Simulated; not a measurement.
# ErNaRb2F6, r2SCAN +U: a self-consistent calculation at fixed positions

Program: an electronic-structure code (development build), plane waves with its own PAW datasets. The cell is a known structure type with other elements put in, at an estimated volume. It was generated, and needn't be a real material.

## Input

Lengths are in Å, energies in eV and positions fractional. Keys for the starting density, mixing and convergence are left out.

```yaml
crystal:
  lattice:
    - [0.0, 4.49996263, 4.49996263]
    - [4.49996263, 0.0, 4.49996263]
    - [4.49996263, 4.49996263, 0.0]
  atoms:
    - { symbol: Er, position: [0.0, 0.0, 0.0], spin: 3.0 }
    - { symbol: Na, position: [0.5, 0.5, 0.5] }
    - { symbol: Rb, position: [0.25, 0.25, 0.25] }
    - { symbol: Rb, position: [0.75, 0.75, 0.75] }
    - { symbol: F, position: [0.756668798, 0.243331202, 0.243331202] }
    - { symbol: F, position: [0.243331202, 0.756668798, 0.756668798] }
    - { symbol: F, position: [0.243331202, 0.756668798, 0.243331202] }
    - { symbol: F, position: [0.756668798, 0.243331202, 0.756668798] }
    - { symbol: F, position: [0.243331202, 0.243331202, 0.756668798] }
    - { symbol: F, position: [0.756668798, 0.756668798, 0.243331202] }
kpoints:
  mp_grid: { grid: [4, 4, 4], shift: [0.0, 0.0, 0.0] }
magnetization:
  spin_polarized: true
scf:
  occupations: { method: fermi_dirac }
hamiltonian:
  pseudopotentials: { kind: paw }
  xc: r2scan
  hubbard:
    projectors: all-electron-ortho-atomic
    sites: [{ species: Er, l: f, u_eff: 4.12 }]
basis:
  ecutwfc: 500
```

## Result

- Free energy: -25020.7523 eV per cell, -2502.0752 eV per atom (its zero depends on the PAW datasets)
- Energy extrapolated to zero smearing: -25020.7523 eV per cell
- Valence electrons: 91
- k-points at the start of the run: 36 (the crystal's symmetry wasn't imposed)
- Spin: collinear
- Total spin moment of the cell: about 3.0 μB

Electrons near each atom are the smooth valence density's integral over a sphere (radii in Å: Er 1.40, Na 1.40, Rb 1.40, F 0.96). The spheres may overlap, only waves up to 11 Å⁻¹ are summed, and the values aren't ionic charges. The spin moments are the program's own, from other spheres that don't overlap.

| Atom | Electrons | Spin moment, μB |
|---|---|---|
| Er 1 | 19.95 | 2.97 |
| Na 2 | 8.39 | 0.00 |
| Rb 3 | 7.44 | 0.00 |
| Rb 4 | 7.44 | 0.00 |
| F 5 | 6.74 | 0.00 |
| F 6 | 6.74 | 0.00 |
| F 7 | 6.74 | 0.00 |
| F 8 | 6.74 | 0.00 |
| F 9 | 6.74 | 0.00 |
| F 10 | 6.74 | 0.00 |

Eigenvalues of the Hubbard occupation matrices (spin up; spin down):

- Er 1 4f: 1.00 1.00 1.00 1.00 1.00 1.00 1.00; 0.00 0.01 0.01 1.00 1.00 1.00 1.00

Long-wave Fourier components of the smooth valence density, as its integral over the cell times exp(-iG·r), in electrons:

| h k l | d, Å | Re | Im |
|---|---|---|---|
| 0 0 1 | 5.196 | 12.1 | 0.00 |
| 0 1 0 | 5.196 | 12.1 | 0.00 |
| 1 0 0 | 5.196 | 12.1 | 0.00 |
| 1 1 1 | 5.196 | 12.1 | 0.00 |
| 0 1 1 | 4.500 | 25.9 | 0.00 |
| 1 0 1 | 4.500 | 25.9 | 0.00 |
| 1 1 0 | 4.500 | 25.9 | 0.00 |
| 1 2 1 | 3.182 | 19.3 | 0.00 |
| 2 1 1 | 3.182 | 19.3 | 0.00 |
| 0 1 -1 | 3.182 | 19.3 | 0.00 |
| 1 0 -1 | 3.182 | 19.3 | 0.00 |
| 1 1 2 | 3.182 | 19.3 | 0.00 |
| 1 -1 0 | 3.182 | 19.3 | 0.00 |
| 0 1 2 | 2.714 | 6.62 | 0.00 |

This state isn't known to be the ground state. An open f shell has many self-consistent states, and a run often ends in a higher one.
